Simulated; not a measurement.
# SrGe2Cd2, r2SCAN: a self-consistent calculation at fixed positions

Program: an electronic-structure code (development build), plane waves with its own PAW datasets. The cell is disordered. It was generated, and needn't be a real material.

## Input

Lengths are in Å, energies in eV and positions fractional. Keys for the starting density, mixing and convergence are left out.

```yaml
crystal:
  lattice:
    - [5.167677, -0.212739, -0.146773]
    - [1.115257, 5.407749, 1.337735]
    - [0.202418, 0.414078, 4.584714]
  atoms:
    - { symbol: Sr, position: [0.904094, 0.481884, 0.731329] }
    - { symbol: Ge, position: [0.853982, 0.862389, 0.061727] }
    - { symbol: Ge, position: [0.951666, 0.047543, 0.479482] }
    - { symbol: Cd, position: [0.439961, 0.293822, 0.446819] }
    - { symbol: Cd, position: [0.333926, 0.993212, 0.073065] }
kpoints:
  mp_grid: { grid: [4, 4, 4], shift: [0.5, 0.0, 0.5] }
magnetization:
  spin_polarized: false
scf:
  occupations: { method: fermi_dirac }
  lower_state_search: "off"
hamiltonian:
  pseudopotentials: { kind: paw }
  xc: r2scan
basis:
  ecutwfc: 500
```

## Result

- Free energy: -28697.2668 eV per cell, -5739.4534 eV per atom (its zero depends on the PAW datasets)
- Energy extrapolated to zero smearing: -28697.2229 eV per cell
- Valence electrons: 78
- k-points at the start of the run: 32
- Spin: not polarised

Electrons near each atom are the smooth valence density's integral over a sphere (radii in Å: Sr 1.40, Ge 1.40, Cd 1.40). The spheres may overlap, only waves up to 11 Å⁻¹ are summed, and the values aren't ionic charges.

| Atom | Electrons |
|---|---|
| Sr 1 | 8.12 |
| Ge 2 | 13.02 |
| Ge 3 | 13.00 |
| Cd 4 | 18.75 |
| Cd 5 | 18.80 |

Long-wave Fourier components of the smooth valence density, as its integral over the cell times exp(-iG·r), in electrons:

| h k l | d, Å | Re | Im |
|---|---|---|---|
| 0 1 0 | 5.301 | 24.8 | -11.1 |
| 1 0 0 | 5.111 | 0.33 | -3.80 |
| 0 0 1 | 4.349 | -2.32 | -11.9 |
| 0 1 1 | 4.090 | 14.0 | 10.5 |
| 1 1 0 | 4.002 | -4.76 | 8.71 |
| 1 -1 0 | 3.424 | 15.3 | -20.0 |
| 1 0 -1 | 3.380 | 8.39 | -10.3 |
| 1 1 1 | 3.329 | -10.2 | -16.1 |
| 1 0 1 | 3.249 | -4.83 | 6.10 |
| 1 -1 -1 | 3.073 | -7.39 | 3.49 |
| 0 1 -1 | 2.922 | 13.5 | 34.6 |
| 0 2 1 | 2.693 | 16.3 | 9.26 |
| 1 1 -1 | 2.669 | -19.4 | -12.5 |
| 0 2 0 | 2.651 | 11.4 | 12.1 |

This state isn't known to be the ground state.
